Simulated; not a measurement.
# SnKRb2F6, r2SCAN: a self-consistent calculation at fixed positions

Program: an electronic-structure code (development build), plane waves with its own PAW datasets. The cell is a known structure type with other elements put in, then strained and with its atoms displaced. It was generated, and needn't be a real material.

## Input

Lengths are in Å, energies in eV and positions fractional. Keys for the starting density, mixing and convergence are left out.

```yaml
crystal:
  lattice:
    - [0.018362, 6.355941, -0.077795]
    - [6.363863, 0.018362, -0.034842]
    - [3.215803, 3.242282, -4.593193]
  atoms:
    - { symbol: Sn, position: [0.997149, 0.977176, 0.035876] }
    - { symbol: K, position: [0.505225, 0.484728, 0.025912] }
    - { symbol: Rb, position: [0.737626, 0.257431, 0.48775] }
    - { symbol: Rb, position: [0.248232, 0.724573, 0.500359] }
    - { symbol: F, position: [0.262016, 0.814092, 0.009168] }
    - { symbol: F, position: [0.801155, 0.727822, 0.01932] }
    - { symbol: F, position: [0.720017, 0.178925, 0.011222] }
    - { symbol: F, position: [0.210392, 0.267983, 0.986549] }
    - { symbol: F, position: [0.240836, 0.215938, 0.55753] }
    - { symbol: F, position: [0.783647, 0.79619, 0.42078] }
kpoints:
  mp_grid: { grid: [4, 4, 4], shift: [0.5, 0.5, 0.0] }
magnetization:
  spin_polarized: false
scf:
  occupations: { method: fermi_dirac }
  lower_state_search: "off"
hamiltonian:
  pseudopotentials: { kind: paw }
  xc: r2scan
basis:
  ecutwfc: 500
```

## Result

- Free energy: -19004.5545 eV per cell, -1900.4554 eV per atom (its zero depends on the PAW datasets)
- Energy extrapolated to zero smearing: -19004.5054 eV per cell
- Valence electrons: 83
- k-points at the start of the run: 32
- Spin: not polarised

Electrons near each atom are the smooth valence density's integral over a sphere (radii in Å: Sn 1.40, K 1.40, Rb 1.40, F 0.96). The spheres may overlap, only waves up to 11 Å⁻¹ are summed, and the values aren't ionic charges.

| Atom | Electrons |
|---|---|
| Sn 1 | 13.07 |
| K 2 | 7.96 |
| Rb 3 | 7.46 |
| Rb 4 | 7.45 |
| F 5 | 6.78 |
| F 6 | 6.75 |
| F 7 | 6.73 |
| F 8 | 6.74 |
| F 9 | 6.73 |
| F 10 | 6.88 |

Long-wave Fourier components of the smooth valence density, as its integral over the cell times exp(-iG·r), in electrons:

| h k l | d, Å | Re | Im |
|---|---|---|---|
| 1 0 1 | 5.265 | 12.0 | -0.95 |
| 0 1 1 | 5.236 | 12.1 | -0.46 |
| 0 1 0 | 5.183 | 9.55 | 0.62 |
| 1 0 0 | 5.146 | 7.18 | -0.01 |
| 0 0 1 | 4.536 | 18.6 | -5.65 |
| 1 1 1 | 4.509 | 16.3 | -2.91 |
| 1 -1 0 | 4.484 | 17.1 | -3.48 |
| 1 1 2 | 3.238 | 11.3 | -2.24 |
| 1 -1 1 | 3.204 | 11.2 | -4.80 |
| 0 2 1 | 3.182 | 15.0 | 1.94 |
| 2 0 1 | 3.177 | 13.6 | -2.36 |
| 1 -1 -1 | 3.174 | 11.8 | 0.31 |
| 1 1 0 | 3.159 | 10.3 | 4.78 |
| 1 0 2 | 2.757 | -1.66 | -2.31 |

This state isn't known to be the ground state.
